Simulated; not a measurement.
# NiSbDy, HSE06: a self-consistent calculation at fixed positions

Program: an electronic-structure code (development build), plane waves with its own PAW datasets. The cell matches entry 1524279 of the Crystallography Open Database, at 0.975 times its volume per atom.

## Input

Lengths are in Å, energies in eV and positions fractional. Keys for the starting density, mixing and convergence are left out.

```yaml
crystal:
  lattice:
    - [0.0, 3.12773145, 3.12773145]
    - [3.12773145, 0.0, 3.12773145]
    - [3.12773145, 3.12773145, 0.0]
  atoms:
    - { symbol: Ni, position: [0.25, 0.25, 0.25], spin: 2.0 }
    - { symbol: Sb, position: [0.0, 0.0, 0.0] }
    - { symbol: Dy, position: [0.5, 0.5, 0.5], spin: 5.0 }
kpoints:
  mp_grid: { grid: [5, 5, 5], shift: [0, 0, 0] }
magnetization:
  spin_polarized: true
scf:
  occupations: { method: fermi_dirac, width: 0.0182 }
hamiltonian:
  pseudopotentials: { kind: paw }
  xc: hse06
basis:
  ecutwfc: 420
```

## Result

- Free energy: -22935.8654 eV per cell, -7645.2885 eV per atom (its zero depends on the PAW datasets)
- Energy extrapolated to zero smearing: -22935.8654 eV per cell
- Valence electrons: 53
- k-points at the start of the run: 10
- Spin: collinear
- Total spin moment of the cell: about 5.0 μB

Electrons near each atom are the smooth valence density's integral over a sphere (radii in Å: Ni 1.38, Sb 1.40, Dy 1.40). The spheres may overlap, only waves up to 11 Å⁻¹ are summed, and the values aren't ionic charges. The spin moments are the program's own, from other spheres that don't overlap.

| Atom | Electrons | Spin moment, μB |
|---|---|---|
| Ni 1 | 17.91 | -0.06 |
| Sb 2 | 13.27 | -0.03 |
| Dy 3 | 17.80 | 5.03 |

Long-wave Fourier components of the smooth valence density, as its integral over the cell times exp(-iG·r), in electrons:

| h k l | d, Å | Re | Im |
|---|---|---|---|
| 0 0 1 | 3.612 | -3.85 | -14.9 |
| 0 1 0 | 3.612 | -3.85 | -14.9 |
| 1 0 0 | 3.612 | -3.85 | -14.9 |
| 1 1 1 | 3.612 | -3.85 | 14.9 |
| 0 1 1 | 3.128 | 8.07 | 0.00 |
| 1 0 1 | 3.128 | 8.07 | 0.00 |
| 1 1 0 | 3.128 | 8.07 | 0.00 |
| 0 1 -1 | 2.212 | 27.5 | 0.00 |
| 1 0 -1 | 2.212 | 27.5 | 0.00 |
| 1 1 2 | 2.212 | 27.5 | 0.00 |
| 1 2 1 | 2.212 | 27.5 | 0.00 |
| 1 -1 0 | 2.212 | 27.5 | 0.00 |
| 2 1 1 | 2.212 | 27.5 | 0.00 |
| 1 1 -1 | 1.886 | -2.51 | -9.93 |

This state isn't known to be the ground state. A hybrid can settle in a wrong state on a partly filled d or f shell, so these values are doubtful.
